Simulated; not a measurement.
# Co2Ge2Er, PBE: a self-consistent calculation at fixed positions

Program: an electronic-structure code (development build), plane waves with its own PAW datasets. The cell is a known structure type with other elements put in, then strained and with its atoms displaced. It was generated, and needn't be a real material.

## Input

Lengths are in Å, energies in eV and positions fractional. Keys for the starting density, mixing and convergence are left out.

```yaml
crystal:
  lattice:
    - [-0.015823, 3.875245, -0.013224]
    - [3.848809, -0.015823, -0.015698]
    - [1.937287, 1.947228, -5.11096]
  atoms:
    - { symbol: Co, position: [0.719008, 0.248849, 0.508234] }
    - { symbol: Co, position: [0.259019, 0.734053, 0.492198] }
    - { symbol: Ge, position: [0.38437, 0.363143, 0.24708] }
    - { symbol: Ge, position: [0.622559, 0.594584, 0.760524] }
    - { symbol: Er, position: [0.007619, 0.020923, 0.005783] }
kpoints:
  mp_grid: { grid: [5, 5, 4], shift: [0.5, 0.5, 0.5] }
magnetization:
  spin_polarized: false
scf:
  occupations: { method: fermi_dirac }
  lower_state_search: "off"
hamiltonian:
  pseudopotentials: { kind: paw }
  xc: pbe
basis:
  ecutwfc: 420
```

## Result

- Free energy: -30930.7749 eV per cell, -6186.1550 eV per atom (its zero depends on the PAW datasets)
- Energy extrapolated to zero smearing: -30930.4762 eV per cell
- Valence electrons: 84
- k-points at the start of the run: 50
- Spin: not polarised

Electrons near each atom are the smooth valence density's integral over a sphere (radii in Å: Co 1.39, Ge 1.40, Er 1.40). The spheres may overlap, only waves up to 11 Å⁻¹ are summed, and the values aren't ionic charges.

| Atom | Electrons |
|---|---|
| Co 1 | 17.02 |
| Co 2 | 16.98 |
| Ge 3 | 13.53 |
| Ge 4 | 13.48 |
| Er 5 | 20.11 |

Long-wave Fourier components of the smooth valence density, as its integral over the cell times exp(-iG·r), in electrons:

| h k l | d, Å | Re | Im |
|---|---|---|---|
| 0 0 1 | 5.096 | -10.8 | -0.66 |
| 1 0 1 | 3.631 | 3.10 | -0.54 |
| 1 0 0 | 3.614 | -2.89 | -0.68 |
| 0 1 1 | 3.610 | 3.92 | -4.21 |
| 0 1 0 | 3.591 | -1.00 | -4.32 |
| 1 -1 0 | 2.742 | 8.05 | -2.07 |
| 1 1 1 | 2.720 | 7.67 | -4.23 |
| 1 0 2 | 2.563 | 24.1 | -2.43 |
| 0 1 2 | 2.558 | 21.3 | -1.79 |
| 0 0 2 | 2.548 | 18.1 | -0.15 |
| 1 0 -1 | 2.546 | 28.3 | 0.15 |
| 0 1 -1 | 2.537 | 23.6 | 0.48 |
| 1 -1 -1 | 2.416 | 34.2 | 1.80 |
| 1 -1 1 | 2.414 | 35.3 | 0.72 |

This state isn't known to be the ground state.
